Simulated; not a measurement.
# C2IRb, PBE with spin-orbit coupling: a self-consistent calculation at fixed positions

Program: an electronic-structure code (development build), plane waves with its own PAW datasets. The cell is a known structure type with other elements put in, at an estimated volume. It was generated, and needn't be a real material.

## Input

Lengths are in Å, energies in eV and positions fractional. Keys for the starting density, mixing and convergence are left out.

```yaml
crystal:
  lattice:
    - [5.065596, 0.0, 0.0]
    - [0.0, 5.065596, 0.0]
    - [0.0, 0.0, 5.584282]
  atoms:
    - { symbol: C, position: [0.0, 0.0, 0.378] }
    - { symbol: C, position: [0.0, 0.0, 0.622] }
    - { symbol: I, position: [0.0, 0.0, 0.0] }
    - { symbol: Rb, position: [0.5, 0.5, 0.5] }
kpoints:
  mp_grid: { grid: [4, 4, 3], shift: [0.5, 0.5, 0.5] }
magnetization:
  noncollinear: true
  spin_orbit: true
scf:
  occupations: { method: fermi_dirac }
hamiltonian:
  pseudopotentials: { kind: paw_fr }
  xc: pbe
basis:
  ecutwfc: 420
```

## Result

- Free energy: -11282.9136 eV per cell, -2820.7284 eV per atom (its zero depends on the PAW datasets)
- Energy extrapolated to zero smearing: -11282.9136 eV per cell
- Valence electrons: 34
- k-points at the start of the run: 6
- Spin: spinor wavefunctions, with every site's spin moment under 0.01 μB

Electrons near each atom are the smooth valence density's integral over a sphere (radii in Å: C 1.06, I 1.40, Rb 1.40). The spheres may overlap, only waves up to 11 Å⁻¹ are summed, and the values aren't ionic charges.

| Atom | Electrons |
|---|---|
| C 1 | 4.03 |
| C 2 | 4.03 |
| I 3 | 15.26 |
| Rb 4 | 7.43 |

Long-wave Fourier components of the smooth valence density, as its integral over the cell times exp(-iG·r), in electrons:

| h k l | d, Å | Re | Im |
|---|---|---|---|
| 0 0 1 | 5.584 | 2.44 | 0.00 |
| 0 1 0 | 5.066 | 14.2 | 0.00 |
| 1 0 0 | 5.066 | 14.2 | 0.00 |
| 0 1 1 | 3.752 | 13.0 | 0.00 |
| 0 1 -1 | 3.752 | 13.0 | 0.00 |
| 1 0 1 | 3.752 | 13.0 | 0.00 |
| 1 0 -1 | 3.752 | 13.0 | 0.00 |
| 1 1 0 | 3.582 | 22.0 | 0.00 |
| 1 -1 0 | 3.582 | 22.0 | 0.00 |
| 1 1 1 | 3.015 | 2.47 | 0.00 |
| 1 1 -1 | 3.015 | 2.47 | 0.00 |
| 1 -1 1 | 3.015 | 2.47 | 0.00 |
| 1 -1 -1 | 3.015 | 2.47 | 0.00 |
| 0 0 2 | 2.792 | 13.8 | 0.00 |

This state isn't known to be the ground state.
